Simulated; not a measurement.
# Tm2N2, r2SCAN: a self-consistent calculation at fixed positions

Program: an electronic-structure code (development build), plane waves with its own PAW datasets. The cell matches entry 9008751 of the Crystallography Open Database, at 0.975 times its volume per atom.

## Input

Lengths are in Å, energies in eV and positions fractional. Keys for the starting density, mixing and convergence are left out.

```yaml
crystal:
  lattice:
    - [2.384181, 2.384181, 4.768362]
    - [-2.384181, 2.384181, 0.0]
    - [2.384181, 2.384181, 0.0]
  atoms:
    - { symbol: Tm, position: [0.0, 0.0, 0.0], spin: 2.0 }
    - { symbol: Tm, position: [0.5, 0.5, 0.0], spin: 2.0 }
    - { symbol: "N", position: [0.0, 0.5, 0.5] }
    - { symbol: "N", position: [0.5, 0.0, 0.5] }
kpoints:
  mp_grid: { grid: [4, 5, 6], shift: [0.0, 0.0, 0.0] }
magnetization:
  spin_polarized: true
scf:
  occupations: { method: tetrahedron }
hamiltonian:
  pseudopotentials: { kind: paw }
  xc: r2scan
basis:
  ecutwfc: 500
```

## Result

- Free energy: -26622.7842 eV per cell, -6655.6961 eV per atom (its zero depends on the PAW datasets)
- Valence electrons: 56
- k-points at the start of the run: 62 (the crystal's symmetry wasn't imposed)
- Spin: collinear
- Total spin moment of the cell: about 4.0 μB

Electrons near each atom are the smooth valence density's integral over a sphere (radii in Å: Tm 1.40, N 1.02). The spheres may overlap, only waves up to 11 Å⁻¹ are summed, and the values aren't ionic charges. The spin moments are the program's own, from other spheres that don't overlap.

| Atom | Electrons | Spin moment, μB |
|---|---|---|
| Tm 1 | 20.97 | 1.93 |
| Tm 2 | 20.97 | 1.94 |
| N 3 | 4.92 | 0.04 |
| N 4 | 4.92 | 0.04 |

Long-wave Fourier components of the smooth valence density, as its integral over the cell times exp(-iG·r), in electrons:

| h k l | d, Å | Re | Im |
|---|---|---|---|
| 0 0 1 | 2.753 | 23.1 | 0.00 |
| 1 1 0 | 2.753 | 23.1 | 0.00 |
| 1 -1 0 | 2.753 | 23.1 | 0.00 |
| 2 0 1 | 2.753 | 23.1 | 0.00 |
| 1 1 1 | 2.384 | 32.4 | 0.00 |
| 1 -1 1 | 2.384 | 32.4 | 0.00 |
| 2 0 0 | 2.384 | 32.4 | 0.00 |
| 0 2 0 | 1.686 | 21.6 | 0.00 |
| 1 -1 -1 | 1.686 | 21.6 | 0.00 |
| 2 0 2 | 1.686 | 21.6 | 0.00 |
| 3 1 1 | 1.686 | 21.6 | 0.00 |
| 1 1 -1 | 1.686 | 21.6 | 0.00 |
| 3 -1 1 | 1.686 | 21.6 | 0.00 |
| 3 0 0 | 1.589 | 0.04 | 0.00 |

This state isn't known to be the ground state. An open f shell has many self-consistent states, and a run often ends in a higher one.
